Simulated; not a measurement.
# Br2O2Re2, PBEsol with spin-orbit coupling: a self-consistent calculation at fixed positions

Program: an electronic-structure code (development build), plane waves with its own PAW datasets. The cell is a known structure type with other elements put in, at an estimated volume. It was generated, and needn't be a real material.

## Input

Lengths are in Å, energies in eV and positions fractional. Keys for the starting density, mixing and convergence are left out.

```yaml
crystal:
  lattice:
    - [3.640224, 0.0, 0.0]
    - [0.0, 3.640224, 0.0]
    - [0.0, 0.0, 7.293367]
  atoms:
    - { symbol: Br, position: [0.5, 0.0, 0.655] }
    - { symbol: Br, position: [0.0, 0.5, 0.345] }
    - { symbol: O, position: [0.0, 0.0, 0.0] }
    - { symbol: O, position: [0.5, 0.5, 0.0] }
    - { symbol: Re, position: [0.5, 0.0, 0.1464], spin: 2, spin_axis: [0.0, 0.0, 1.0] }
    - { symbol: Re, position: [0.0, 0.5, 0.8536], spin: -2, spin_axis: [0.0, 0.0, 1.0] }
kpoints:
  mp_grid: { grid: [5, 5, 3], shift: [0.5, 0.5, 0.0] }
magnetization:
  noncollinear: true
  spin_orbit: true
scf:
  occupations: { method: methfessel_paxton, width: 0.1468 }
hamiltonian:
  pseudopotentials: { kind: paw_fr }
  xc: pbesol
total_charge: 2
basis:
  ecutwfc: 420
```

## Result

- Free energy: -28140.4591 eV per cell, -4690.0765 eV per atom (its zero depends on the PAW datasets)
- Energy extrapolated to zero smearing: -28140.4597 eV per cell
- Valence electrons: 54
- k-points at the start of the run: 13
- Spin: spinor wavefunctions, with every site's spin moment under 0.01 μB

Electrons near each atom are the smooth valence density's integral over a sphere (radii in Å: Br 1.40, O 0.95, Re 1.40). The spheres may overlap, only waves up to 11 Å⁻¹ are summed, and the values aren't ionic charges.

| Atom | Electrons |
|---|---|
| Br 1 | 5.75 |
| Br 2 | 5.75 |
| O 3 | 5.64 |
| O 4 | 5.64 |
| Re 5 | 13.13 |
| Re 6 | 13.13 |

Long-wave Fourier components of the smooth valence density, as its integral over the cell times exp(-iG·r), in electrons:

| h k l | d, Å | Re | Im |
|---|---|---|---|
| 0 0 1 | 7.293 | 20.6 | 0.00 |
| 0 0 2 | 3.647 | 1.91 | 0.00 |
| 0 1 1 | 3.257 | 0.00 | -8.55 |
| 0 1 -1 | 3.257 | 0.00 | 8.55 |
| 1 0 1 | 3.257 | 0.00 | 8.55 |
| 1 0 -1 | 3.257 | 0.00 | -8.55 |
| 0 1 2 | 2.576 | 0.00 | -16.5 |
| 0 1 -2 | 2.576 | 0.00 | 16.5 |
| 1 0 2 | 2.576 | 0.00 | 16.5 |
| 1 0 -2 | 2.576 | 0.00 | -16.5 |
| 1 1 0 | 2.574 | -9.79 | 0.00 |
| 1 -1 0 | 2.574 | -9.79 | 0.00 |
| 0 0 3 | 2.431 | -0.90 | 0.00 |
| 1 1 1 | 2.427 | 1.55 | 0.00 |

This state isn't known to be the ground state.
